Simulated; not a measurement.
# Ho2, PBE: a self-consistent calculation at fixed positions

Program: an electronic-structure code (development build), plane waves with its own PAW datasets. The system is an isolated atom, molecule or cluster in a periodic box.

## Input

Lengths are in Å, energies in eV and positions fractional. Keys for the starting density, mixing and convergence are left out.

```yaml
crystal:
  lattice:
    - [10.86522, 0.0, 0.0]
    - [0.0, 7.147142, 0.0]
    - [0.0, 0.0, 11.457265]
  atoms:
    - { symbol: Ho, position: [0.199998, 0.685042, 0.15605] }
    - { symbol: Ho, position: [0.833515, 0.714404, 0.928267] }
kpoints:
  mp_grid: { grid: [1, 1, 1], shift: [0.0, 0.0, 0.0] }
magnetization:
  spin_polarized: false
scf:
  occupations: { method: fermi_dirac }
  lower_state_search: "off"
hamiltonian:
  pseudopotentials: { kind: paw }
  xc: pbe
basis:
  ecutwfc: 420
```

## Result

- Free energy: -22630.6659 eV per cell, -11315.3330 eV per atom (its zero depends on the PAW datasets)
- Energy extrapolated to zero smearing: -22629.9340 eV per cell
- Valence electrons: 42
- k-points at the start of the run: 1
- Spin: not polarised

Electrons near each atom are the smooth valence density's integral over a sphere (radii in Å: Ho 1.40). The spheres may overlap, only waves up to 11 Å⁻¹ are summed, and the values aren't ionic charges.

| Atom | Electrons |
|---|---|
| Ho 1 | 18.82 |
| Ho 2 | 18.82 |

Long-wave Fourier components of the smooth valence density, as its integral over the cell times exp(-iG·r), in electrons:

| h k l | d, Å | Re | Im |
|---|---|---|---|
| 0 0 1 | 11.457 | 29.3 | -7.94 |
| 1 0 0 | 10.865 | 16.2 | -1.72 |
| 1 0 1 | 7.884 | -10.4 | 4.05 |
| 1 0 -1 | 7.884 | 34.5 | 5.56 |
| 0 1 0 | 7.147 | -11.6 | 35.6 |
| 0 1 1 | 6.064 | -1.51 | 29.5 |
| 0 1 -1 | 6.064 | -13.8 | 21.0 |
| 1 1 0 | 5.971 | -3.72 | 17.4 |
| 1 -1 0 | 5.971 | -4.78 | -10.7 |
| 0 0 2 | 5.729 | 4.34 | -2.54 |
| 2 0 0 | 5.433 | -23.2 | 4.96 |
| 1 1 1 | 5.295 | -0.38 | -7.04 |
| 1 1 -1 | 5.295 | -15.2 | 29.4 |
| 1 -1 1 | 5.295 | 8.38 | 10.2 |

This state isn't known to be the ground state.
